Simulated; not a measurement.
# Pt2Bi4, PBE: a self-consistent calculation at fixed positions

Program: an electronic-structure code (development build), plane waves with its own PAW datasets. The cell is a known structure type with other elements put in, at an estimated volume. It was generated, and needn't be a real material.

## Input

Lengths are in Å, energies in eV and positions fractional. Keys for the starting density, mixing and convergence are left out.

```yaml
crystal:
  lattice:
    - [0.0, 0.0, 5.636357]
    - [3.650051, -3.650051, 2.818179]
    - [3.650051, 3.650051, -2.818179]
  atoms:
    - { symbol: Pt, position: [0.25, 0.0, 0.0] }
    - { symbol: Pt, position: [0.75, 0.0, 0.0] }
    - { symbol: Bi, position: [0.667, 0.5, 0.834] }
    - { symbol: Bi, position: [0.167, 0.166, 0.5] }
    - { symbol: Bi, position: [0.333, 0.5, 0.166] }
    - { symbol: Bi, position: [0.833, 0.834, 0.5] }
kpoints:
  mp_grid: { grid: [4, 4, 4], shift: [0.0, 0.0, 0.0] }
magnetization:
  spin_polarized: false
scf:
  occupations: { method: cold, width: 0.1826 }
  lower_state_search: "off"
hamiltonian:
  pseudopotentials: { kind: paw }
  xc: pbe
basis:
  ecutwfc: 420
```

## Result

- Free energy: -74632.9022 eV per cell, -12438.8170 eV per atom (its zero depends on the PAW datasets)
- Energy extrapolated to zero smearing: -74632.8958 eV per cell
- Valence electrons: 96
- k-points at the start of the run: 13
- Spin: not polarised

Electrons near each atom are the smooth valence density's integral over a sphere (radii in Å: Pt 1.40, Bi 1.40). The spheres may overlap, only waves up to 11 Å⁻¹ are summed, and the values aren't ionic charges.

| Atom | Electrons |
|---|---|
| Pt 1 | 16.91 |
| Pt 2 | 16.91 |
| Bi 3 | 12.75 |
| Bi 4 | 12.75 |
| Bi 5 | 12.75 |
| Bi 6 | 12.75 |

Long-wave Fourier components of the smooth valence density, as its integral over the cell times exp(-iG·r), in electrons:

| h k l | d, Å | Re | Im |
|---|---|---|---|
| 0 0 1 | 5.162 | 18.5 | 0.00 |
| 0 1 0 | 5.162 | 18.5 | 0.00 |
| 0 1 -1 | 3.650 | 6.42 | 0.00 |
| 0 1 1 | 3.650 | 6.42 | 0.00 |
| 1 0 1 | 2.825 | -22.0 | 0.00 |
| 1 0 -2 | 2.825 | 22.0 | 0.00 |
| 1 2 0 | 2.825 | -22.0 | 0.00 |
| 1 -1 0 | 2.825 | 22.0 | 0.00 |
| 1 -1 -1 | 2.825 | -22.0 | 0.00 |
| 1 1 1 | 2.825 | 22.0 | 0.00 |
| 1 1 -2 | 2.825 | -22.0 | 0.00 |
| 1 2 -1 | 2.825 | 22.0 | 0.00 |
| 2 1 -1 | 2.818 | 8.86 | 0.00 |
| 0 0 2 | 2.581 | 25.1 | 0.00 |

This state isn't known to be the ground state.
